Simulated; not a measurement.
# Te4Cd2Ge, r2SCANh: a self-consistent calculation at fixed positions

Program: an electronic-structure code (development build), plane waves with its own PAW datasets. The cell is a known structure type with other elements put in, at an estimated volume. It was generated, and needn't be a real material.

## Input

Lengths are in Å, energies in eV and positions fractional. Keys for the starting density, mixing and convergence are left out.

```yaml
crystal:
  lattice:
    - [4.19062, 0.0, 0.0]
    - [-2.09531, 3.629184, 0.0]
    - [-2.09531, 1.209728, 12.793796]
  atoms:
    - { symbol: Te, position: [0.289, 0.711, 0.867] }
    - { symbol: Te, position: [0.711, 0.289, 0.133] }
    - { symbol: Cd, position: [0.425, 0.575, 0.275] }
    - { symbol: Cd, position: [0.575, 0.425, 0.725] }
    - { symbol: Ge, position: [0.0, 0.0, 0.0] }
    - { symbol: Te, position: [0.136, 0.864, 0.408] }
    - { symbol: Te, position: [0.864, 0.136, 0.592] }
kpoints:
  mp_grid: { grid: [3, 3, 1], shift: [0, 0, 0] }
magnetization:
  spin_polarized: false
scf:
  occupations: { method: cold, width: 0.0316 }
hamiltonian:
  pseudopotentials: { kind: paw }
  xc: r2scanh
basis:
  ecutwfc: 500
```

## Result

The hybrid ran on the mesh above. Its free energy and density were then corrected to a 5×5×2 mesh, by adding the change that an r2SCAN run showed between the two meshes.

- Free energy: -48818.7477 eV per cell, -6974.1068 eV per atom (its zero depends on the PAW datasets)
- Valence electrons: 118
- k-points at the start of the run: 4
- Spin: not polarised

Electrons near each atom are the smooth valence density's integral over a sphere (radii in Å: Te 1.40, Cd 1.40, Ge 1.40). The spheres may overlap, only waves up to 11 Å⁻¹ are summed, and the values aren't ionic charges.

| Atom | Electrons |
|---|---|
| Te 1 | 14.11 |
| Te 2 | 14.11 |
| Cd 3 | 18.68 |
| Cd 4 | 18.68 |
| Ge 5 | 12.59 |
| Te 6 | 14.00 |
| Te 7 | 14.00 |

Long-wave Fourier components of the smooth valence density, as its integral over the cell times exp(-iG·r), in electrons:

| h k l | d, Å | Re | Im |
|---|---|---|---|
| 0 0 1 | 12.794 | 2.36 | 0.00 |
| 0 0 2 | 6.397 | -13.3 | 0.00 |
| 0 0 3 | 4.265 | 10.5 | 0.00 |
| 0 1 0 | 3.613 | -7.21 | 0.00 |
| 1 0 0 | 3.613 | -7.21 | 0.00 |
| 1 -1 -1 | 3.613 | -7.20 | 0.00 |
| 0 1 1 | 3.566 | 6.02 | 0.00 |
| 1 0 -1 | 3.566 | 6.02 | 0.00 |
| 1 -1 0 | 3.566 | 6.01 | 0.00 |
| 0 1 -1 | 3.394 | -7.03 | 0.00 |
| 1 0 1 | 3.394 | -7.03 | 0.00 |
| 1 -1 -2 | 3.394 | -7.03 | 0.00 |
| 0 1 2 | 3.281 | 2.51 | 0.00 |
| 1 0 -2 | 3.281 | 2.51 | 0.00 |

This state isn't known to be the ground state.
